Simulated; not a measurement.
# Ru2Ge2Yb, PBE +U: a self-consistent calculation at fixed positions

Program: an electronic-structure code (development build), plane waves with its own PAW datasets. The cell is a crystal's, with a point defect. It was generated, and needn't be a real material.

## Input

Lengths are in Å, energies in eV and positions fractional. Keys for the starting density, mixing and convergence are left out.

```yaml
crystal:
  lattice:
    - [-0.000389, 4.309514, 0.002388]
    - [4.311847, -0.000389, -0.002462]
    - [2.158589, 2.151789, -5.003021]
  atoms:
    - { symbol: Ru, position: [0.367962, 0.39432, 0.240515] }
    - { symbol: Ge, position: [0.612166, 0.615637, 0.757831] }
    - { symbol: Ge, position: [0.76767, 0.260811, 0.483147] }
    - { symbol: Ru, position: [0.244682, 0.749513, 0.501475] }
    - { symbol: Yb, position: [0.009702, 0.991089, 0.995681] }
kpoints:
  mp_grid: { grid: [5, 5, 4], shift: [0.5, 0.0, 0.5] }
magnetization:
  spin_polarized: true
scf:
  occupations: { method: gaussian, width: 0.0881 }
hamiltonian:
  pseudopotentials: { kind: paw }
  xc: pbe
  hubbard:
    projectors: all-electron-ortho-atomic
    sites:
      - { species: Ru, l: d, u_eff: 2.6 }
      - { species: Yb, l: f, u_eff: 3.73 }
basis:
  ecutwfc: 420
```

## Result

- Free energy: -34137.8216 eV per cell, -6827.5643 eV per atom (its zero depends on the PAW datasets)
- Energy extrapolated to zero smearing: -34137.8157 eV per cell
- Valence electrons: 84
- k-points at the start of the run: 50
- Spin: collinear
- Total spin moment of the cell: about 1.9 μB

Electrons near each atom are the smooth valence density's integral over a sphere (radii in Å: Ru 1.40, Ge 1.40, Yb 1.40). The spheres may overlap, only waves up to 11 Å⁻¹ are summed, and the values aren't ionic charges. The spin moments are the program's own, from other spheres that don't overlap.

| Atom | Electrons | Spin moment, μB |
|---|---|---|
| Ru 1 | 15.43 | 0.54 |
| Ge 2 | 13.33 | -0.02 |
| Ge 3 | 13.18 | 0.01 |
| Ru 4 | 15.26 | 1.11 |
| Yb 5 | 22.07 | 0.02 |

Long-wave Fourier components of the smooth valence density, as its integral over the cell times exp(-iG·r), in electrons:

| h k l | d, Å | Re | Im |
|---|---|---|---|
| 0 0 1 | 5.003 | -3.23 | -1.88 |
| 0 1 1 | 3.962 | 2.68 | 1.76 |
| 1 0 0 | 3.960 | 4.01 | -3.68 |
| 0 1 0 | 3.958 | 0.40 | 1.92 |
| 1 0 1 | 3.956 | 1.71 | -0.40 |
| 1 -1 0 | 3.048 | 16.4 | 0.03 |
| 1 1 1 | 3.048 | 16.6 | 1.53 |
| 0 1 2 | 2.640 | 28.7 | 0.75 |
| 1 0 -1 | 2.639 | 24.2 | -0.60 |
| 0 1 -1 | 2.637 | 27.3 | 0.76 |
| 1 0 2 | 2.636 | 25.5 | 0.80 |
| 1 -1 -1 | 2.605 | 31.7 | -3.66 |
| 1 1 2 | 2.603 | 32.2 | 1.67 |
| 1 1 0 | 2.603 | 34.0 | -1.77 |

This state isn't known to be the ground state.
